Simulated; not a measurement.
# CuTb, PBE +U: a self-consistent calculation at fixed positions

Program: an electronic-structure code (development build), plane waves with its own PAW datasets. The cell matches entry 1524957 of the Crystallography Open Database, at 1.029 times its volume per atom.

## Input

Lengths are in Å, energies in eV and positions fractional. Keys for the starting density, mixing and convergence are left out.

```yaml
crystal:
  lattice:
    - [3.49001044, 0.0, 0.0]
    - [0.0, 3.49001044, 0.0]
    - [0.0, 0.0, 3.53140194]
  atoms:
    - { symbol: Cu, position: [0.0, 0.0, 0.0], spin: 1.0 }
    - { symbol: Tb, position: [0.5, 0.5, 0.5], spin: -6.0 }
kpoints:
  mp_grid: { grid: [5, 5, 5], shift: [0.5, 0.5, 0.0] }
magnetization:
  spin_polarized: true
scf:
  occupations: { method: gaussian, width: 0.1335 }
hamiltonian:
  pseudopotentials: { kind: paw }
  xc: pbe
  hubbard:
    projectors: all-electron-ortho-atomic
    sites:
      - { species: Cu, l: d, u_eff: 1.0 }
      - { species: Tb, l: f, u_eff: 2.29 }
basis:
  ecutwfc: 420
```

## Result

- Free energy: -16568.9272 eV per cell, -8284.4636 eV per atom (its zero depends on the PAW datasets)
- Energy extrapolated to zero smearing: -16568.9198 eV per cell
- Valence electrons: 38
- k-points at the start of the run: 63 (the crystal's symmetry wasn't imposed)
- Spin: collinear
- Total spin moment of the cell: about -6.2 μB

Electrons near each atom are the smooth valence density's integral over a sphere (radii in Å: Cu 1.40, Tb 1.40). The spheres may overlap, only waves up to 11 Å⁻¹ are summed, and the values aren't ionic charges. The spin moments are the program's own, from other spheres that don't overlap.

| Atom | Electrons | Spin moment, μB |
|---|---|---|
| Cu 1 | 18.43 | -0.03 |
| Tb 2 | 16.66 | -6.03 |

Long-wave Fourier components of the smooth valence density, as the integral over the cell of the density times exp(-iG·r), in electrons:

| h k l | d, Å | Re | Im |
|---|---|---|---|
| 0 0 1 | 3.531 | 2.76 | 0.00 |
| 0 1 0 | 3.490 | 2.78 | 0.00 |
| 1 0 0 | 3.490 | 2.78 | 0.00 |
| 0 1 1 | 2.482 | 22.9 | 0.00 |
| 0 1 -1 | 2.482 | 22.9 | 0.00 |
| 1 0 1 | 2.482 | 22.9 | 0.00 |
| 1 0 -1 | 2.482 | 22.9 | 0.00 |
| 1 1 0 | 2.468 | 22.8 | 0.00 |
| 1 -1 0 | 2.468 | 22.8 | 0.00 |
| 1 1 1 | 2.023 | 3.59 | 0.00 |
| 1 1 -1 | 2.023 | 3.61 | 0.00 |
| 1 -1 1 | 2.023 | 3.61 | 0.00 |
| 1 -1 -1 | 2.023 | 3.61 | 0.00 |
| 0 0 2 | 1.766 | 16.5 | 0.00 |

This state isn't known to be the ground state. An open f shell has many self-consistent states, and a run often ends in a higher one.
